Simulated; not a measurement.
# Se8Sb2Sc3Na, PBE: a self-consistent calculation at fixed positions

Program: an electronic-structure code (development build), plane waves with its own PAW datasets. The cell is a known structure type with other elements put in, then strained and with its atoms displaced. It was generated, and needn't be a real material.

## Input

Lengths are in Å, energies in eV and positions fractional. Keys for the starting density, mixing and convergence are left out.

```yaml
crystal:
  lattice:
    - [7.96302, -0.046914, -0.12007]
    - [-4.022139, 7.027643, 0.094962]
    - [-0.096771, 0.032505, 6.357394]
  atoms:
    - { symbol: Se, position: [0.346411, 0.634184, 0.785808] }
    - { symbol: Se, position: [0.673391, 0.352694, 0.245647] }
    - { symbol: Se, position: [0.665266, 0.832672, 0.236821] }
    - { symbol: Se, position: [0.155167, 0.816772, 0.252176] }
    - { symbol: Se, position: [0.174676, 0.35218, 0.237245] }
    - { symbol: Se, position: [0.856868, 0.680276, 0.749252] }
    - { symbol: Se, position: [0.83012, 0.173749, 0.777355] }
    - { symbol: Se, position: [0.341842, 0.190116, 0.751399] }
    - { symbol: Sb, position: [0.312675, 0.643292, 0.373956] }
    - { symbol: Sb, position: [0.692731, 0.321565, 0.617485] }
    - { symbol: Sc, position: [0.516598, 0.986484, 0.011682] }
    - { symbol: Sc, position: [0.99457, 0.507282, 0.022971] }
    - { symbol: Sc, position: [0.487753, 0.496982, 0.034887] }
    - { symbol: Na, position: [0.973345, 0.985722, 0.524015] }
kpoints:
  mp_grid: { grid: [3, 3, 3], shift: [0.5, 0.5, 0.0] }
magnetization:
  spin_polarized: false
scf:
  occupations: { method: fermi_dirac, width: 0.0111 }
  lower_state_search: "off"
hamiltonian:
  pseudopotentials: { kind: paw }
  xc: pbe
basis:
  ecutwfc: 420
```

## Result

- Free energy: -64623.7969 eV per cell, -4615.9855 eV per atom (its zero depends on the PAW datasets)
- Energy extrapolated to zero smearing: -64623.7959 eV per cell
- Valence electrons: 200
- k-points at the start of the run: 14
- Spin: not polarised

Electrons near each atom are the smooth valence density's integral over a sphere (radii in Å: Se 1.40, Sb 1.40, Sc 1.40, Na 1.40). The spheres may overlap, only waves up to 11 Å⁻¹ are summed, and the values aren't ionic charges.

| Atom | Electrons |
|---|---|
| Se 1 | 15.16 |
| Se 2 | 15.28 |
| Se 3 | 15.16 |
| Se 4 | 15.14 |
| Se 5 | 15.40 |
| Se 6 | 15.01 |
| Se 7 | 15.38 |
| Se 8 | 15.00 |
| Sb 9 | 13.51 |
| Sb 10 | 13.49 |
| Sc 11 | 9.49 |
| Sc 12 | 9.62 |
| Sc 13 | 9.71 |
| Na 14 | 8.37 |

Long-wave Fourier components of the smooth valence density, as its integral over the cell times exp(-iG·r), in electrons:

| h k l | d, Å | Re | Im |
|---|---|---|---|
| 0 1 0 | 7.004 | -23.7 | 0.66 |
| 1 -1 0 | 6.955 | -13.5 | 5.70 |
| 1 0 0 | 6.887 | -10.6 | 2.51 |
| 0 0 1 | 6.355 | 9.51 | -3.65 |
| 1 -1 -1 | 4.766 | -19.5 | 3.00 |
| 0 1 1 | 4.729 | 9.99 | 7.17 |
| 1 0 -1 | 4.721 | 4.23 | -3.48 |
| 0 1 -1 | 4.683 | -26.4 | -4.61 |
| 1 0 1 | 4.622 | -25.1 | 0.72 |
| 1 -1 1 | 4.620 | 5.28 | 9.96 |
| 1 -2 0 | 4.048 | 19.1 | -5.09 |
| 1 1 0 | 4.007 | 20.6 | 13.7 |
| 2 -1 0 | 3.980 | 18.5 | -14.2 |
| 0 2 0 | 3.502 | -25.9 | 3.30 |

This state isn't known to be the ground state.
